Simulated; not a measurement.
# Ge4Cd4Ba2, r2SCAN: a self-consistent calculation at fixed positions

Program: an electronic-structure code (development build), plane waves with its own PAW datasets. The cell is strained, with displaced atoms. It was generated, and needn't be a real material.

## Input

Lengths are in Å, energies in eV and positions fractional. Keys for the starting density, mixing and convergence are left out.

```yaml
crystal:
  lattice:
    - [-2.12678, 2.271659, 5.650839]
    - [4.64961, -0.029048, 0.173829]
    - [2.068684, 6.883893, -5.702776]
  atoms:
    - { symbol: Ge, position: [0.08691, 0.418859, 0.308718] }
    - { symbol: Ge, position: [0.595367, 0.438516, 0.792852] }
    - { symbol: Ge, position: [0.42201, 0.619076, 0.175617] }
    - { symbol: Ge, position: [0.884285, 0.601033, 0.657089] }
    - { symbol: Cd, position: [0.102902, 0.217321, 0.619776] }
    - { symbol: Cd, position: [0.616599, 0.230639, 0.096493] }
    - { symbol: Cd, position: [0.346973, 0.715605, 0.885941] }
    - { symbol: Cd, position: [0.915939, 0.784574, 0.378185] }
    - { symbol: Ba, position: [0.013974, 0.023217, 0.015265] }
    - { symbol: Ba, position: [0.532991, 0.038425, 0.509554] }
kpoints:
  mp_grid: { grid: [3, 4, 2], shift: [0.5, 0.5, 0.5] }
magnetization:
  spin_polarized: false
scf:
  occupations: { method: fermi_dirac }
  lower_state_search: "off"
hamiltonian:
  pseudopotentials: { kind: paw }
  xc: r2scan
basis:
  ecutwfc: 500
```

## Result

- Free energy: -62216.3051 eV per cell, -6221.6305 eV per atom (its zero depends on the PAW datasets)
- Energy extrapolated to zero smearing: -62216.2631 eV per cell
- Valence electrons: 156
- k-points at the start of the run: 12
- Spin: not polarised

Electrons near each atom are the smooth valence density's integral over a sphere (radii in Å: Ge 1.40, Cd 1.40, Ba 1.40). The spheres may overlap, only waves up to 11 Å⁻¹ are summed, and the values aren't ionic charges.

| Atom | Electrons |
|---|---|
| Ge 1 | 12.96 |
| Ge 2 | 12.96 |
| Ge 3 | 12.99 |
| Ge 4 | 13.07 |
| Cd 5 | 18.79 |
| Cd 6 | 18.78 |
| Cd 7 | 18.82 |
| Cd 8 | 18.87 |
| Ba 9 | 7.38 |
| Ba 10 | 7.42 |

Long-wave Fourier components of the smooth valence density, as its integral over the cell times exp(-iG·r), in electrons:

| h k l | d, Å | Re | Im |
|---|---|---|---|
| 0 0 1 | 8.534 | -0.25 | 0.82 |
| 1 0 0 | 5.841 | 4.90 | -0.58 |
| 1 0 -1 | 5.739 | -47.0 | -1.45 |
| 0 1 0 | 4.417 | -22.1 | 2.20 |
| 0 0 2 | 4.267 | -9.07 | -7.06 |
| 1 0 1 | 4.236 | -36.6 | -7.29 |
| 1 -1 -1 | 4.195 | -25.5 | 0.80 |
| 1 0 -2 | 4.121 | -9.16 | -3.34 |
| 0 1 1 | 4.098 | -1.26 | -4.72 |
| 1 -1 0 | 4.042 | 1.95 | 0.19 |
| 0 1 -1 | 3.768 | -5.90 | 4.60 |
| 1 -1 -2 | 3.538 | -4.21 | -0.58 |
| 1 -1 1 | 3.278 | -9.70 | 10.8 |
| 0 1 2 | 3.239 | -8.37 | -7.27 |

This state isn't known to be the ground state.
